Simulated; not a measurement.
# CaCe2NiO5, PBE: a self-consistent calculation at fixed positions

Program: an electronic-structure code (development build), plane waves with its own PAW datasets. The cell is a known structure type with other elements put in, then strained and with its atoms displaced. It was generated, and needn't be a real material.

## Input

Lengths are in Å, energies in eV and positions fractional. Keys for the starting density, mixing and convergence are left out.

```yaml
crystal:
  lattice:
    - [-0.011754, 5.855386, -0.036041]
    - [3.719877, -0.007587, -0.028656]
    - [1.897651, 2.959288, -5.799534]
  atoms:
    - { symbol: Ca, position: [0.990795, 0.993078, 0.998007] }
    - { symbol: Ce, position: [0.703287, 0.192019, 0.594623] }
    - { symbol: Ce, position: [0.287344, 0.803102, 0.407422] }
    - { symbol: Ni, position: [0.505268, 0.510818, 0.994944] }
    - { symbol: O, position: [0.113497, 0.362438, 0.284397] }
    - { symbol: O, position: [0.597172, 0.359043, 0.288873] }
    - { symbol: O, position: [0.896155, 0.654436, 0.71632] }
    - { symbol: O, position: [0.414188, 0.660344, 0.697123] }
    - { symbol: O, position: [0.496077, 0.989046, 0.000684] }
kpoints:
  mp_grid: { grid: [4, 5, 3], shift: [0.0, 0.0, 0.5] }
magnetization:
  spin_polarized: false
scf:
  occupations: { method: fermi_dirac }
  lower_state_search: "off"
hamiltonian:
  pseudopotentials: { kind: paw }
  xc: pbe
basis:
  ecutwfc: 420
```

## Result

- Free energy: -23654.8350 eV per cell, -2628.3150 eV per atom (its zero depends on the PAW datasets)
- Energy extrapolated to zero smearing: -23654.6502 eV per cell
- Valence electrons: 82
- k-points at the start of the run: 31
- Spin: not polarised

Electrons near each atom are the smooth valence density's integral over a sphere (radii in Å: Ca 1.40, Ce 1.40, Ni 1.38, O 0.95). The spheres may overlap, only waves up to 11 Å⁻¹ are summed, and the values aren't ionic charges.

| Atom | Electrons |
|---|---|
| Ca 1 | 8.25 |
| Ce 2 | 9.52 |
| Ce 3 | 9.53 |
| Ni 4 | 18.25 |
| O 5 | 5.65 |
| O 6 | 5.64 |
| O 7 | 5.66 |
| O 8 | 5.66 |
| O 9 | 5.78 |

Long-wave Fourier components of the smooth valence density, as its integral over the cell times exp(-iG·r), in electrons:

| h k l | d, Å | Re | Im |
|---|---|---|---|
| 0 0 1 | 5.766 | 9.68 | 0.55 |
| 1 0 1 | 5.247 | -19.6 | 0.69 |
| 1 0 0 | 5.195 | -19.1 | 0.80 |
| 0 1 1 | 3.556 | -13.1 | 1.70 |
| 0 1 0 | 3.524 | -11.1 | 2.33 |
| 1 0 2 | 3.232 | -4.98 | 0.46 |
| 1 0 -1 | 3.196 | -3.49 | 1.43 |
| 1 -1 0 | 3.146 | 5.70 | 0.64 |
| 1 1 1 | 3.134 | 5.50 | -1.10 |
| 2 0 1 | 2.928 | 14.3 | 1.73 |
| 0 0 2 | 2.883 | 11.0 | 0.29 |
| 1 1 2 | 2.776 | 20.8 | -0.64 |
| 1 -1 -1 | 2.769 | 20.7 | -0.01 |
| 1 -1 1 | 2.754 | 20.2 | 0.85 |

This state isn't known to be the ground state.
